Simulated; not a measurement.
# Sc4Pt6Si4, PBE: a self-consistent calculation at fixed positions

Program: an electronic-structure code (development build), plane waves with its own PAW datasets. The cell is disordered. It was generated, and needn't be a real material.

## Input

Lengths are in Å, energies in eV and positions fractional. Keys for the starting density, mixing and convergence are left out.

```yaml
crystal:
  lattice:
    - [7.054442, -0.830775, -0.808474]
    - [0.094821, 6.473675, 0.23731]
    - [1.353285, 1.711618, 5.289552]
  atoms:
    - { symbol: Sc, position: [0.543102, 0.009371, 0.367591] }
    - { symbol: Sc, position: [0.736116, 0.969465, 0.817639] }
    - { symbol: Sc, position: [0.059396, 0.047757, 0.263514] }
    - { symbol: Sc, position: [0.405436, 0.202946, 0.877744] }
    - { symbol: Pt, position: [0.897822, 0.633782, 0.591059] }
    - { symbol: Pt, position: [0.21606, 0.899945, 0.703527] }
    - { symbol: Pt, position: [0.046052, 0.282631, 0.766895] }
    - { symbol: Pt, position: [0.980559, 0.698484, 0.092434] }
    - { symbol: Pt, position: [0.648429, 0.511124, 0.981703] }
    - { symbol: Pt, position: [0.388357, 0.745697, 0.093791] }
    - { symbol: Si, position: [0.15574, 0.424051, 0.325104] }
    - { symbol: Si, position: [0.825036, 0.322583, 0.312487] }
    - { symbol: Si, position: [0.671706, 0.677528, 0.297757] }
    - { symbol: Si, position: [0.454697, 0.380326, 0.389215] }
kpoints:
  mp_grid: { grid: [3, 3, 4], shift: [0.5, 0.5, 0.5] }
magnetization:
  spin_polarized: false
scf:
  occupations: { method: fermi_dirac }
  lower_state_search: "off"
hamiltonian:
  pseudopotentials: { kind: paw }
  xc: pbe
basis:
  ecutwfc: 420
```

## Result

- Free energy: -86228.3056 eV per cell, -6159.1647 eV per atom (its zero depends on the PAW datasets)
- Energy extrapolated to zero smearing: -86228.1562 eV per cell
- Valence electrons: 168
- k-points at the start of the run: 18
- Spin: not polarised

Electrons near each atom are the smooth valence density's integral over a sphere (radii in Å: Sc 1.40, Pt 1.40, Si 1.40). The spheres may overlap, only waves up to 11 Å⁻¹ are summed, and the values aren't ionic charges.

| Atom | Electrons |
|---|---|
| Sc 1 | 9.78 |
| Sc 2 | 9.66 |
| Sc 3 | 9.73 |
| Sc 4 | 9.72 |
| Pt 5 | 17.13 |
| Pt 6 | 17.06 |
| Pt 7 | 17.08 |
| Pt 8 | 17.39 |
| Pt 9 | 17.35 |
| Pt 10 | 17.28 |
| Si 11 | 3.99 |
| Si 12 | 3.72 |
| Si 13 | 4.23 |
| Si 14 | 3.98 |

Long-wave Fourier components of the smooth valence density, as its integral over the cell times exp(-iG·r), in electrons:

| h k l | d, Å | Re | Im |
|---|---|---|---|
| 1 0 0 | 7.040 | 15.6 | -0.95 |
| 0 1 0 | 6.036 | 0.65 | 23.6 |
| 0 0 1 | 5.337 | 23.0 | 12.6 |
| 1 -1 0 | 4.955 | -3.00 | -24.7 |
| 0 1 1 | 4.948 | 2.70 | 13.3 |
| 1 0 1 | 4.568 | -10.7 | 13.6 |
| 1 1 0 | 4.283 | -9.62 | -18.5 |
| 1 1 1 | 4.064 | 23.6 | -16.5 |
| 1 -1 -1 | 4.033 | 1.85 | -1.22 |
| 1 0 -1 | 3.995 | -16.5 | -11.9 |
| 2 0 0 | 3.520 | 19.0 | -0.47 |
| 0 1 -1 | 3.445 | -23.9 | 4.71 |
| 1 -1 1 | 3.330 | 11.5 | 2.18 |
| 2 -1 0 | 3.256 | 10.6 | 0.37 |

This state isn't known to be the ground state.
